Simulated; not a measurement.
# MnAs, r2SCAN: a self-consistent calculation at fixed positions

Program: an electronic-structure code (development build), plane waves with its own PAW datasets. The cell is a known structure type with other elements put in, at an estimated volume. It was generated, and needn't be a real material.

## Input

Lengths are in Å, energies in eV and positions fractional. Keys for the starting density, mixing and convergence are left out.

```yaml
crystal:
  lattice:
    - [0.0, 2.54602659, 2.54602659]
    - [2.54602659, 0.0, 2.54602659]
    - [2.54602659, 2.54602659, 0.0]
  atoms:
    - { symbol: Mn, position: [0.0, 0.0, 0.0], spin: 4.0 }
    - { symbol: As, position: [0.5, 0.5, 0.5] }
kpoints:
  mp_grid: { grid: [6, 6, 6], shift: [0.0, 0.0, 0.0] }
magnetization:
  spin_polarized: true
scf:
  occupations: { method: fermi_dirac }
hamiltonian:
  pseudopotentials: { kind: paw }
  xc: r2scan
basis:
  ecutwfc: 500
```

## Result

- Free energy: -8769.3356 eV per cell, -4384.6678 eV per atom (its zero depends on the PAW datasets)
- Energy extrapolated to zero smearing: -8769.3270 eV per cell
- Valence electrons: 30
- k-points at the start of the run: 16
- Spin: collinear
- Total spin moment of the cell: about 3.9 μB

Electrons near each atom are the smooth valence density's integral over a sphere (radii in Å: Mn 1.40, As 1.40). The spheres may overlap, only waves up to 11 Å⁻¹ are summed, and the values aren't ionic charges. The spin moments are the program's own, from other spheres that don't overlap.

| Atom | Electrons | Spin moment, μB |
|---|---|---|
| Mn 1 | 14.32 | 3.84 |
| As 2 | 14.35 | -0.13 |

Long-wave Fourier components of the smooth valence density, as its integral over the cell times exp(-iG·r), in electrons:

| h k l | d, Å | Re | Im |
|---|---|---|---|
| 0 0 1 | 2.940 | 0.25 | 0.00 |
| 0 1 0 | 2.940 | 0.25 | 0.00 |
| 1 0 0 | 2.940 | 0.25 | 0.00 |
| 1 1 1 | 2.940 | 0.25 | 0.00 |
| 0 1 1 | 2.546 | 18.2 | 0.00 |
| 1 0 1 | 2.546 | 18.2 | 0.00 |
| 1 1 0 | 2.546 | 18.2 | 0.00 |
| 0 1 -1 | 1.800 | 13.1 | 0.00 |
| 1 0 -1 | 1.800 | 13.1 | 0.00 |
| 1 1 2 | 1.800 | 13.1 | 0.00 |
| 1 -1 0 | 1.800 | 13.1 | 0.00 |
| 1 2 1 | 1.800 | 13.1 | 0.00 |
| 2 1 1 | 1.800 | 13.1 | 0.00 |
| 0 1 2 | 1.535 | 0.25 | 0.00 |

This state isn't known to be the ground state.
